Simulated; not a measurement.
# Mn2NdSi2, PBE: a self-consistent calculation at fixed positions

Program: an electronic-structure code (development build), plane waves with its own PAW datasets. The cell matches entry 1538707 of the Crystallography Open Database, at 1.008 times its volume per atom.

## Input

Lengths are in Å, energies in eV and positions fractional. Keys for the starting density, mixing and convergence are left out.

```yaml
crystal:
  lattice:
    - [0.0, 4.026064, 0.0]
    - [4.026064, 0.0, 0.0]
    - [2.013032, 2.013032, -5.285525]
  atoms:
    - { symbol: Mn, position: [0.75, 0.25, 0.5] }
    - { symbol: Mn, position: [0.25, 0.75, 0.5] }
    - { symbol: Nd, position: [0.0, 0.0, 0.0] }
    - { symbol: Si, position: [0.378, 0.378, 0.244] }
    - { symbol: Si, position: [0.622, 0.622, 0.756] }
kpoints:
  mp_grid: { grid: [5, 5, 4], shift: [0.5, 0.5, 0.0] }
magnetization:
  spin_polarized: false
scf:
  occupations: { method: fermi_dirac }
  lower_state_search: "off"
hamiltonian:
  pseudopotentials: { kind: paw }
  xc: pbe
basis:
  ecutwfc: 420
```

## Result

- Free energy: -16400.9486 eV per cell, -3280.1897 eV per atom (its zero depends on the PAW datasets)
- Energy extrapolated to zero smearing: -16400.5871 eV per cell
- Valence electrons: 52
- k-points at the start of the run: 33
- Spin: not polarised

Electrons near each atom are the smooth valence density's integral over a sphere (radii in Å: Mn 1.40, Nd 1.40, Si 1.40). The spheres may overlap, only waves up to 11 Å⁻¹ are summed, and the values aren't ionic charges.

| Atom | Electrons |
|---|---|
| Mn 1 | 14.65 |
| Mn 2 | 14.65 |
| Nd 3 | 11.52 |
| Si 4 | 3.62 |
| Si 5 | 3.62 |

Long-wave Fourier components of the smooth valence density, as its integral over the cell times exp(-iG·r), in electrons:

| h k l | d, Å | Re | Im |
|---|---|---|---|
| 0 0 1 | 5.285 | -15.6 | 0.00 |
| 0 1 0 | 3.762 | 5.76 | 0.00 |
| 0 1 1 | 3.762 | 5.76 | 0.00 |
| 1 0 0 | 3.762 | 5.76 | 0.00 |
| 1 0 1 | 3.762 | 5.76 | 0.00 |
| 1 1 1 | 2.847 | -12.2 | 0.00 |
| 1 -1 0 | 2.847 | -12.2 | 0.00 |
| 0 1 2 | 2.652 | 6.43 | 0.00 |
| 0 1 -1 | 2.652 | 6.43 | 0.00 |
| 1 0 2 | 2.652 | 6.43 | 0.00 |
| 1 0 -1 | 2.652 | 6.43 | 0.00 |
| 0 0 2 | 2.643 | 22.9 | 0.00 |
| 1 1 0 | 2.506 | 23.3 | 0.00 |
| 1 1 2 | 2.506 | 23.3 | 0.00 |

This state isn't known to be the ground state.
